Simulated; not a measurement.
# BrSmTl2O4Si, PBE +U: a self-consistent calculation at fixed positions

Program: an electronic-structure code (development build), plane waves with its own PAW datasets. The cell is a crystal's, with a point defect. It was generated, and needn't be a real material.

## Input

Lengths are in Å, energies in eV and positions fractional. Keys for the starting density, mixing and convergence are left out.

```yaml
crystal:
  lattice:
    - [3.98847, -0.088229, -0.07651]
    - [-0.088229, 3.98161, -0.083454]
    - [-0.17998, -0.196315, 9.685214]
  atoms:
    - { symbol: Br, position: [0.006139, 0.989596, 0.493509] }
    - { symbol: Sm, position: [0.999701, 0.991587, 0.00739], spin: 5.0 }
    - { symbol: Tl, position: [0.503536, 0.502266, 0.72205] }
    - { symbol: Tl, position: [0.489472, 0.51026, 0.266533] }
    - { symbol: O, position: [0.501421, 0.990926, 0.836565] }
    - { symbol: O, position: [0.01867, 0.505264, 0.842777] }
    - { symbol: O, position: [0.495396, 0.989613, 0.161036] }
    - { symbol: O, position: [0.00533, 0.51455, 0.163772] }
    - { symbol: Si, position: [0.96526, 0.896416, 0.283838] }
kpoints:
  mp_grid: { grid: [5, 5, 2], shift: [0.0, 0.0, 0.0] }
magnetization:
  spin_polarized: true
scf:
  occupations: { method: cold, width: 0.1774 }
hamiltonian:
  pseudopotentials: { kind: paw }
  xc: pbe
  hubbard:
    sites: [{ species: Sm, l: f, u_eff: 6.62 }]
    projectors: all-electron-ortho-atomic
total_charge: 2
basis:
  ecutwfc: 420
```

## Result

- Free energy: -36834.6858 eV per cell, -4092.7429 eV per atom (its zero depends on the PAW datasets)
- Energy extrapolated to zero smearing: -36834.6905 eV per cell
- Valence electrons: 75
- k-points at the start of the run: 26
- Spin: collinear
- Total spin moment of the cell: about 4.4 μB

Electrons near each atom are the smooth valence density's integral over a sphere (radii in Å: Br 1.40, Sm 1.40, Tl 1.40, O 0.95, Si 1.40). The spheres may overlap, only waves up to 11 Å⁻¹ are summed, and the values aren't ionic charges. The spin moments are the program's own, from other spheres that don't overlap.

| Atom | Electrons | Spin moment, μB |
|---|---|---|
| Br 1 | 6.09 | -0.01 |
| Sm 2 | 13.40 | 4.90 |
| Tl 3 | 11.02 | 0.00 |
| Tl 4 | 11.57 | -0.01 |
| O 5 | 5.45 | -0.26 |
| O 6 | 5.45 | -0.28 |
| O 7 | 5.59 | -0.04 |
| O 8 | 5.68 | -0.03 |
| Si 9 | 3.90 | -0.01 |

Eigenvalues of the Hubbard occupation matrices (spin up; spin down):

- Sm 2 4f: 0.01 0.04 0.99 0.99 0.99 0.99 0.99; 0.00 0.00 0.00 0.01 0.01 0.01 0.02

Long-wave Fourier components of the smooth valence density, as its integral over the cell times exp(-iG·r), in electrons:

| h k l | d, Å | Re | Im |
|---|---|---|---|
| 0 0 1 | 9.673 | 16.7 | -4.46 |
| 0 0 2 | 4.837 | -13.7 | -0.72 |
| 1 0 0 | 3.983 | -0.93 | -0.96 |
| 0 1 0 | 3.976 | -1.22 | 3.91 |
| 1 0 -1 | 3.735 | 8.74 | 1.75 |
| 0 1 -1 | 3.734 | 6.72 | 2.20 |
| 1 0 1 | 3.634 | 8.32 | -2.39 |
| 0 1 1 | 3.624 | 10.0 | -0.84 |
| 0 0 3 | 3.224 | -5.95 | 0.02 |
| 0 1 -2 | 3.138 | 24.8 | -1.50 |
| 1 0 -2 | 3.136 | 24.7 | -0.75 |
| 1 0 2 | 3.017 | 24.2 | 1.23 |
| 0 1 2 | 3.009 | 23.6 | -0.51 |
| 1 -1 0 | 2.880 | 7.38 | 0.28 |

This state isn't known to be the ground state. An open f shell has many self-consistent states, and a run often ends in a higher one.
